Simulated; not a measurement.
# Ti2Pb2O6, r2SCAN +U: a self-consistent calculation at fixed positions

Program: an electronic-structure code (development build), plane waves with its own PAW datasets. The cell matches entry 1525905 of the Crystallography Open Database, at 0.986 times its volume per atom.

## Input

Lengths are in Å, energies in eV and positions fractional. Keys for the starting density, mixing and convergence are left out.

```yaml
crystal:
  lattice:
    - [3.88157598, 0.0, 4.13107345]
    - [0.0, 3.88157598, 0.0]
    - [3.88157598, 0.0, -4.13107345]
  atoms:
    - { symbol: Ti, position: [0.01685, 0.0, 0.98315] }
    - { symbol: Ti, position: [0.51685, 0.0, 0.48315] }
    - { symbol: Pb, position: [0.0, 0.5, 0.5] }
    - { symbol: Pb, position: [0.5, 0.5, 0.0] }
    - { symbol: O, position: [0.3044, 0.0, 0.6956] }
    - { symbol: O, position: [0.8044, 0.0, 0.1956] }
    - { symbol: O, position: [0.30615, 0.0, 0.19385] }
    - { symbol: O, position: [0.80615, 0.0, 0.69385] }
    - { symbol: O, position: [0.05615, 0.5, 0.94385] }
    - { symbol: O, position: [0.55615, 0.5, 0.44385] }
kpoints:
  mp_grid: { grid: [3, 5, 3], shift: [0.0, 0.5, 0.0] }
magnetization:
  spin_polarized: true
scf:
  occupations: { method: methfessel_paxton, width: 0.0518 }
hamiltonian:
  pseudopotentials: { kind: paw }
  xc: r2scan
  hubbard:
    projectors: all-electron-ortho-atomic
    sites: [{ species: Ti, l: d, u_eff: 6.64 }]
basis:
  ecutwfc: 500
```

## Result

- Free energy: -32260.8875 eV per cell, -3226.0888 eV per atom (its zero depends on the PAW datasets)
- Energy extrapolated to zero smearing: -32260.8875 eV per cell
- Valence electrons: 88
- k-points at the start of the run: 12
- Spin: collinear, with every site's spin moment under 0.01 μB

Electrons near each atom are the smooth valence density's integral over a sphere (radii in Å: Ti 1.40, Pb 1.40, O 0.95). The spheres may overlap, only waves up to 11 Å⁻¹ are summed, and the values aren't ionic charges.

| Atom | Electrons |
|---|---|
| Ti 1 | 11.93 |
| Ti 2 | 11.93 |
| Pb 3 | 11.84 |
| Pb 4 | 11.84 |
| O 5 | 5.79 |
| O 6 | 5.79 |
| O 7 | 5.79 |
| O 8 | 5.79 |
| O 9 | 5.79 |
| O 10 | 5.79 |

Long-wave Fourier components of the smooth valence density, as its integral over the cell times exp(-iG·r), in electrons:

| h k l | d, Å | Re | Im |
|---|---|---|---|
| 1 0 -1 | 4.131 | 5.49 | -10.5 |
| 0 1 0 | 3.882 | 8.44 | 0.00 |
| 1 0 1 | 3.882 | 8.44 | 0.00 |
| 0 0 2 | 2.829 | 20.4 | -2.68 |
| 1 1 -1 | 2.829 | 20.4 | 2.68 |
| 1 -1 -1 | 2.829 | 20.4 | 2.68 |
| 2 0 0 | 2.829 | 20.4 | 2.68 |
| 1 1 1 | 2.745 | 18.1 | 0.00 |
| 1 -1 1 | 2.745 | 18.1 | 0.00 |
| 2 1 0 | 2.286 | -16.6 | 11.8 |
| 2 -1 0 | 2.286 | -16.6 | 11.8 |
| 0 1 2 | 2.286 | -16.6 | -11.8 |
| 0 1 -2 | 2.286 | -16.6 | 11.8 |
| 2 0 -2 | 2.066 | 21.3 | -23.1 |

This state isn't known to be the ground state.
